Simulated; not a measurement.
# S2F2Tb2, a composed functional: a self-consistent calculation at fixed positions

Program: an electronic-structure code (development build), plane waves with its own PAW datasets. The cell is a known structure type with other elements put in, at an estimated volume. It was generated, and needn't be a real material.

## Input

Lengths are in Å, energies in eV and positions fractional. Keys for the starting density, mixing and convergence are left out.

```yaml
crystal:
  lattice:
    - [3.848109, 0.0, 0.0]
    - [0.0, 3.848109, 0.0]
    - [0.0, 0.0, 6.885842]
  atoms:
    - { symbol: S, position: [0.25, 0.25, 0.645] }
    - { symbol: S, position: [0.75, 0.75, 0.355] }
    - { symbol: F, position: [0.75, 0.25, 0.0] }
    - { symbol: F, position: [0.25, 0.75, 0.0] }
    - { symbol: Tb, position: [0.25, 0.25, 0.2295], spin: 6.0 }
    - { symbol: Tb, position: [0.75, 0.75, 0.7705], spin: 6.0 }
kpoints:
  mp_grid: { grid: [5, 5, 3], shift: [0, 0, 0] }
magnetization:
  spin_polarized: true
scf:
  occupations: { method: fermi_dirac }
hamiltonian:
  pseudopotentials: { kind: paw }
  xc: { preset: r2scan0, exx: 0.12 }
basis:
  ecutwfc: 500
```

## Result

- Free energy: -23356.0370 eV per cell, -3892.6728 eV per atom (its zero depends on the PAW datasets)
- Energy extrapolated to zero smearing: -23356.0370 eV per cell
- Valence electrons: 64
- k-points at the start of the run: 12
- Spin: collinear
- Total spin moment of the cell: about 12.0 μB

Electrons near each atom are the smooth valence density's integral over a sphere (radii in Å: S 1.32, F 0.96, Tb 1.40). The spheres may overlap, only waves up to 11 Å⁻¹ are summed, and the values aren't ionic charges. The spin moments are the program's own, from other spheres that don't overlap.

| Atom | Electrons | Spin moment, μB |
|---|---|---|
| S 1 | 5.47 | -0.04 |
| S 2 | 5.47 | -0.04 |
| F 3 | 6.77 | -0.01 |
| F 4 | 6.77 | -0.01 |
| Tb 5 | 16.53 | 5.97 |
| Tb 6 | 16.53 | 5.97 |

Long-wave Fourier components of the smooth valence density, as its integral over the cell times exp(-iG·r), in electrons:

| h k l | d, Å | Re | Im |
|---|---|---|---|
| 0 0 1 | 6.886 | 11.2 | 0.00 |
| 0 0 2 | 3.443 | -14.4 | 0.00 |
| 0 1 1 | 3.359 | -19.4 | 0.00 |
| 0 1 -1 | 3.359 | 19.4 | 0.00 |
| 1 0 1 | 3.359 | -19.4 | 0.00 |
| 1 0 -1 | 3.359 | 19.4 | 0.00 |
| 1 1 0 | 2.721 | -15.2 | 0.00 |
| 1 -1 0 | 2.721 | 15.2 | 0.00 |
| 0 1 2 | 2.566 | -8.86 | 0.00 |
| 0 1 -2 | 2.566 | 8.86 | 0.00 |
| 1 0 2 | 2.566 | -8.86 | 0.00 |
| 1 0 -2 | 2.566 | 8.86 | 0.00 |
| 1 1 1 | 2.531 | 9.69 | 0.00 |
| 1 1 -1 | 2.531 | 9.69 | 0.00 |

This state isn't known to be the ground state. A hybrid can settle in a wrong state on a partly filled d or f shell, so these values are doubtful.
